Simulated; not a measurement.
# Li4Se7Ga4, r2SCAN: a self-consistent calculation at fixed positions

Program: an electronic-structure code (development build), plane waves with its own PAW datasets. The cell is a crystal's, with a point defect. It was generated, and needn't be a real material.

## Input

Lengths are in Å, energies in eV and positions fractional. Keys for the starting density, mixing and convergence are left out.

```yaml
crystal:
  lattice:
    - [6.698836, -0.023765, -0.038531]
    - [-0.028652, 8.175186, -0.013551]
    - [-0.036856, -0.010751, 6.475884]
  atoms:
    - { symbol: Li, position: [0.410291, 0.883031, 0.090265] }
    - { symbol: Li, position: [0.594631, 0.130134, 0.627323] }
    - { symbol: Li, position: [0.109052, 0.373426, 0.605429] }
    - { symbol: Li, position: [0.914274, 0.627177, 0.126918] }
    - { symbol: Se, position: [0.9221, 0.652019, 0.520651] }
    - { symbol: Se, position: [0.091637, 0.376573, 0.004465] }
    - { symbol: Se, position: [0.586002, 0.155131, 0.026819] }
    - { symbol: Se, position: [0.394308, 0.857589, 0.517265] }
    - { symbol: Se, position: [0.957423, 0.116184, 0.482588] }
    - { symbol: Se, position: [0.435021, 0.377288, 0.517268] }
    - { symbol: Se, position: [0.55885, 0.622074, 0.999534] }
    - { symbol: Ga, position: [0.073934, 0.882343, 0.634639] }
    - { symbol: Ga, position: [0.933942, 0.131484, 0.092538] }
    - { symbol: Ga, position: [0.416588, 0.366618, 0.12888] }
    - { symbol: Ga, position: [0.591105, 0.644455, 0.61581] }
kpoints:
  mp_grid: { grid: [3, 3, 3], shift: [0.5, 0.0, 0.5] }
magnetization:
  spin_polarized: false
scf:
  occupations: { method: methfessel_paxton, width: 0.1669 }
  lower_state_search: "off"
hamiltonian:
  pseudopotentials: { kind: paw }
  xc: r2scan
basis:
  ecutwfc: 500
```

## Result

- Free energy: -54340.8003 eV per cell, -3622.7200 eV per atom (its zero depends on the PAW datasets)
- Energy extrapolated to zero smearing: -54340.8003 eV per cell
- Valence electrons: 176
- k-points at the start of the run: 14
- Spin: not polarised

Electrons near each atom are the smooth valence density's integral over a sphere (radii in Å: Li 1.40, Se 1.40, Ga 1.40). The spheres may overlap, only waves up to 11 Å⁻¹ are summed, and the values aren't ionic charges.

| Atom | Electrons |
|---|---|
| Li 1 | 2.61 |
| Li 2 | 2.76 |
| Li 3 | 2.96 |
| Li 4 | 2.64 |
| Se 5 | 15.25 |
| Se 6 | 15.22 |
| Se 7 | 15.33 |
| Se 8 | 15.24 |
| Se 9 | 15.18 |
| Se 10 | 15.17 |
| Se 11 | 15.17 |
| Ga 12 | 12.28 |
| Ga 13 | 12.02 |
| Ga 14 | 12.36 |
| Ga 15 | 12.21 |

Long-wave Fourier components of the smooth valence density, as its integral over the cell times exp(-iG·r), in electrons:

| h k l | d, Å | Re | Im |
|---|---|---|---|
| 0 1 0 | 8.175 | -10.3 | -9.54 |
| 1 0 0 | 6.698 | -10.8 | 0.50 |
| 0 0 1 | 6.476 | -13.0 | 2.57 |
| 1 -1 0 | 5.199 | 26.0 | 9.65 |
| 1 1 0 | 5.163 | 15.3 | -3.68 |
| 0 1 -1 | 5.084 | 10.4 | -33.3 |
| 0 1 1 | 5.068 | -34.2 | -33.5 |
| 1 0 -1 | 4.683 | -13.1 | 5.81 |
| 1 0 1 | 4.629 | -12.2 | 8.15 |
| 0 2 0 | 4.088 | -12.6 | -11.2 |
| 1 -1 -1 | 4.068 | -16.1 | 21.7 |
| 1 1 -1 | 4.059 | -19.0 | 6.08 |
| 1 -1 1 | 4.041 | 0.43 | 24.1 |
| 1 1 1 | 4.016 | -1.92 | 5.81 |

This state isn't known to be the ground state.
